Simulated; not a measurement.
# Ta4S8Al, a composed functional: a self-consistent calculation at fixed positions

Program: an electronic-structure code (development build), plane waves with its own PAW datasets. The cell is a known structure type with other elements put in, at an estimated volume, with no exact symmetry. It was generated, and needn't be a real material.

## Input

Lengths are in Å, energies in eV and positions fractional. Keys for the starting density, mixing and convergence are left out.

```yaml
crystal:
  lattice:
    - [6.71932472, 0.05830725, 0.12441043]
    - [3.37228689, 6.19656883, -0.19088384]
    - [3.4404268, 1.83098246, 5.7997783]
  atoms:
    - { symbol: Ta, position: [0.402949, 0.406334, 0.393809] }
    - { symbol: S, position: [0.637877, 0.638169, 0.61967] }
    - { symbol: S, position: [0.640142, 0.637282, 0.097731] }
    - { symbol: S, position: [0.081415, 0.655173, 0.65506] }
    - { symbol: S, position: [0.635839, 0.111255, 0.638352] }
    - { symbol: Al, position: [0.998372, 0.985739, 0.009924] }
    - { symbol: S, position: [0.138185, 0.146642, 0.597392] }
    - { symbol: S, position: [0.601817, 0.146174, 0.144042] }
    - { symbol: S, position: [0.155958, 0.599734, 0.138231] }
    - { symbol: S, position: [0.134977, 0.136553, 0.134269] }
    - { symbol: Ta, position: [0.404737, 0.395361, 0.812841] }
    - { symbol: Ta, position: [0.824295, 0.401201, 0.399508] }
    - { symbol: Ta, position: [0.409709, 0.810479, 0.397923] }
kpoints:
  mp_grid: { grid: [4, 3, 3], shift: [0.5, 0.0, 0.5] }
magnetization:
  spin_polarized: false
scf:
  occupations: { method: methfessel_paxton, width: 0.1505 }
  lower_state_search: "off"
hamiltonian:
  pseudopotentials: { kind: paw }
  xc: { exchange: { rpw86: 0.4, slater: 0.6 }, correlation: pbe }
basis:
  ecutwfc: 420
```

## Result

- Free energy: -46600.1816 eV per cell, -3584.6294 eV per atom (its zero depends on the PAW datasets)
- Energy extrapolated to zero smearing: -46600.1773 eV per cell
- Valence electrons: 103
- k-points at the start of the run: 18
- Spin: not polarised

Electrons near each atom are the smooth valence density's integral over a sphere (radii in Å: Ta 1.40, S 1.32, Al 1.40). The spheres may overlap, only waves up to 11 Å⁻¹ are summed, and the values aren't ionic charges.

| Atom | Electrons |
|---|---|
| Ta 1 | 11.48 |
| S 2 | 5.78 |
| S 3 | 5.56 |
| S 4 | 5.45 |
| S 5 | 5.59 |
| Al 6 | 2.37 |
| S 7 | 5.43 |
| S 8 | 5.51 |
| S 9 | 5.49 |
| S 10 | 5.43 |
| Ta 11 | 11.49 |
| Ta 12 | 11.59 |
| Ta 13 | 11.48 |

Long-wave Fourier components of the smooth valence density, as its integral over the cell times exp(-iG·r), in electrons:

| h k l | d, Å | Re | Im |
|---|---|---|---|
| 0 1 0 | 5.960 | -20.4 | -8.84 |
| 0 0 1 | 5.804 | -19.5 | -9.52 |
| 1 1 1 | 5.590 | -18.1 | 11.0 |
| 1 0 0 | 5.446 | -19.3 | -7.65 |
| 1 0 1 | 5.026 | 7.83 | -0.65 |
| 1 1 0 | 4.928 | 8.23 | -0.55 |
| 0 1 1 | 4.834 | 8.33 | 0.23 |
| 0 1 -1 | 3.704 | 3.49 | -0.82 |
| 1 2 1 | 3.519 | 3.05 | -1.28 |
| 1 1 2 | 3.488 | 2.68 | -3.74 |
| 1 -1 0 | 3.480 | 3.69 | 0.02 |
| 1 0 -1 | 3.386 | 3.28 | -1.52 |
| 2 1 1 | 3.358 | 2.46 | -1.09 |
| 1 -1 1 | 3.109 | 8.26 | 8.21 |

This state isn't known to be the ground state.
